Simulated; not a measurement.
# Cl2N2Ti2, PBE with spin-orbit coupling: a self-consistent calculation at fixed positions

Program: an electronic-structure code (development build), plane waves with its own PAW datasets. The cell matches entry 1537490 of the Crystallography Open Database, at 1.004 times its volume per atom.

## Input

Lengths are in Å, energies in eV and positions fractional. Keys for the starting density, mixing and convergence are left out.

```yaml
crystal:
  lattice:
    - [3.94192, 0.0, 0.0]
    - [0.0, 3.262071, 0.0]
    - [0.0, 0.0, 7.812751]
  atoms:
    - { symbol: Cl, position: [0.0, 0.0, 0.33] }
    - { symbol: Cl, position: [0.5, 0.5, 0.67] }
    - { symbol: "N", position: [0.0, 0.0, 0.95] }
    - { symbol: "N", position: [0.5, 0.5, 0.05] }
    - { symbol: Ti, position: [0.0, 0.5, 0.1], spin: 1, spin_axis: [0.0, 0.0, 1.0] }
    - { symbol: Ti, position: [0.5, 0.0, 0.9], spin: 1, spin_axis: [0.0, 0.0, 1.0] }
kpoints:
  mp_grid: { grid: [5, 6, 3], shift: [0.5, 0.0, 0.0] }
magnetization:
  noncollinear: true
  spin_orbit: true
scf:
  occupations: { method: fermi_dirac, width: 0.0375 }
hamiltonian:
  pseudopotentials: { kind: paw_fr }
  xc: pbe
basis:
  ecutwfc: 420
```

## Result

- Free energy: -7935.7564 eV per cell, -1322.6261 eV per atom (its zero depends on the PAW datasets)
- Energy extrapolated to zero smearing: -7935.7564 eV per cell
- Valence electrons: 48
- k-points at the start of the run: 24
- Spin: spinor wavefunctions, with every site's spin moment under 0.01 μB

Electrons near each atom are the smooth valence density's integral over a sphere (radii in Å: Cl 1.28, N 1.02, Ti 1.40). The spheres may overlap, only waves up to 11 Å⁻¹ are summed, and the values aren't ionic charges.

| Atom | Electrons |
|---|---|
| Cl 1 | 6.25 |
| Cl 2 | 6.25 |
| N 3 | 5.01 |
| N 4 | 5.01 |
| Ti 5 | 11.60 |
| Ti 6 | 11.60 |

Long-wave Fourier components of the smooth valence density, as its integral over the cell times exp(-iG·r), in electrons:

| h k l | d, Å | Re | Im |
|---|---|---|---|
| 0 0 1 | 7.813 | 20.5 | 0.00 |
| 0 0 2 | 3.906 | 6.90 | 0.00 |
| 1 0 1 | 3.519 | 0.00 | -14.4 |
| 1 0 -1 | 3.519 | 0.00 | 14.4 |
| 0 1 1 | 3.010 | 0.00 | 4.34 |
| 0 1 -1 | 3.010 | 0.00 | -4.34 |
| 1 0 2 | 2.775 | 0.00 | -3.92 |
| 1 0 -2 | 2.775 | 0.00 | 3.92 |
| 0 0 3 | 2.604 | 5.29 | 0.00 |
| 1 1 0 | 2.513 | -1.30 | 0.00 |
| 1 -1 0 | 2.513 | -1.30 | 0.00 |
| 0 1 2 | 2.504 | 0.00 | 19.4 |
| 0 1 -2 | 2.504 | 0.00 | -19.4 |
| 1 1 1 | 2.392 | -6.47 | 0.00 |

This state isn't known to be the ground state.
